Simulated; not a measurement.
# Y2BaNiO5, revPBE: a self-consistent calculation at fixed positions

Program: an electronic-structure code (development build), plane waves with its own PAW datasets. The cell is a slab in vacuum. It was generated, and needn't be a real material.

## Input

Lengths are in Å, energies in eV and positions fractional. Keys for the starting density, mixing and convergence are left out.

```yaml
crystal:
  lattice:
    - [3.7336, 0.0, 0.0]
    - [-0.15629, -5.813435, 0.0]
    - [0.0, 0.0, 14.686954]
  atoms:
    - { symbol: "Y", position: [0.592726, 0.057843, 0.283671] }
    - { symbol: "Y", position: [0.120034, 0.573446, 0.212618] }
    - { symbol: Ba, position: [0.086712, 0.098042, 0.059988] }
    - { symbol: Ni, position: [0.574575, 0.549624, 0.068737] }
    - { symbol: O, position: [0.512569, 0.322627, 0.184875] }
    - { symbol: O, position: [0.568408, 0.828739, 0.187657] }
    - { symbol: O, position: [0.086995, 0.273206, 0.337815] }
    - { symbol: O, position: [0.196339, 0.807845, 0.352923] }
    - { symbol: O, position: [0.123883, 0.605068, 0.058061] }
kpoints:
  mp_grid: { grid: [5, 3, 1], shift: [0.5, 0.5, 0.0] }
magnetization:
  spin_polarized: false
scf:
  occupations: { method: cold, width: 0.2268 }
  lower_state_search: "off"
hamiltonian:
  pseudopotentials: { kind: paw }
  xc: revpbe
basis:
  ecutwfc: 420
```

## Result

- Free energy: -22355.0354 eV per cell, -2483.8928 eV per atom (its zero depends on the PAW datasets)
- Energy extrapolated to zero smearing: -22355.0493 eV per cell
- Valence electrons: 80
- k-points at the start of the run: 8
- Spin: not polarised

Electrons near each atom are the smooth valence density's integral over a sphere (radii in Å: Y 1.40, Ba 1.40, Ni 1.38, O 0.95). The spheres may overlap, only waves up to 11 Å⁻¹ are summed, and the values aren't ionic charges.

| Atom | Electrons |
|---|---|
| Y 1 | 9.32 |
| Y 2 | 9.06 |
| Ba 3 | 7.38 |
| Ni 4 | 18.10 |
| O 5 | 5.71 |
| O 6 | 5.76 |
| O 7 | 5.47 |
| O 8 | 5.43 |
| O 9 | 5.71 |

Long-wave Fourier components of the smooth valence density, as its integral over the cell times exp(-iG·r), in electrons:

| h k l | d, Å | Re | Im |
|---|---|---|---|
| 0 0 1 | 14.687 | 28.3 | -54.4 |
| 0 0 2 | 7.343 | -7.80 | -20.3 |
| 0 1 0 | 5.813 | -12.9 | 4.87 |
| 0 1 1 | 5.405 | -15.4 | 9.73 |
| 0 1 -1 | 5.405 | -19.3 | 0.73 |
| 0 0 3 | 4.896 | 9.41 | -12.3 |
| 0 1 2 | 4.558 | -4.55 | 21.3 |
| 0 1 -2 | 4.558 | -16.2 | -14.2 |
| 0 1 3 | 3.745 | 9.51 | 11.4 |
| 0 1 -3 | 3.745 | -1.19 | -16.0 |
| 1 0 0 | 3.732 | -10.0 | -5.14 |
| 0 0 4 | 3.672 | -0.78 | -20.5 |
| 1 0 1 | 3.617 | -13.7 | 11.4 |
| 1 0 -1 | 3.617 | -5.94 | -3.40 |

This state isn't known to be the ground state.
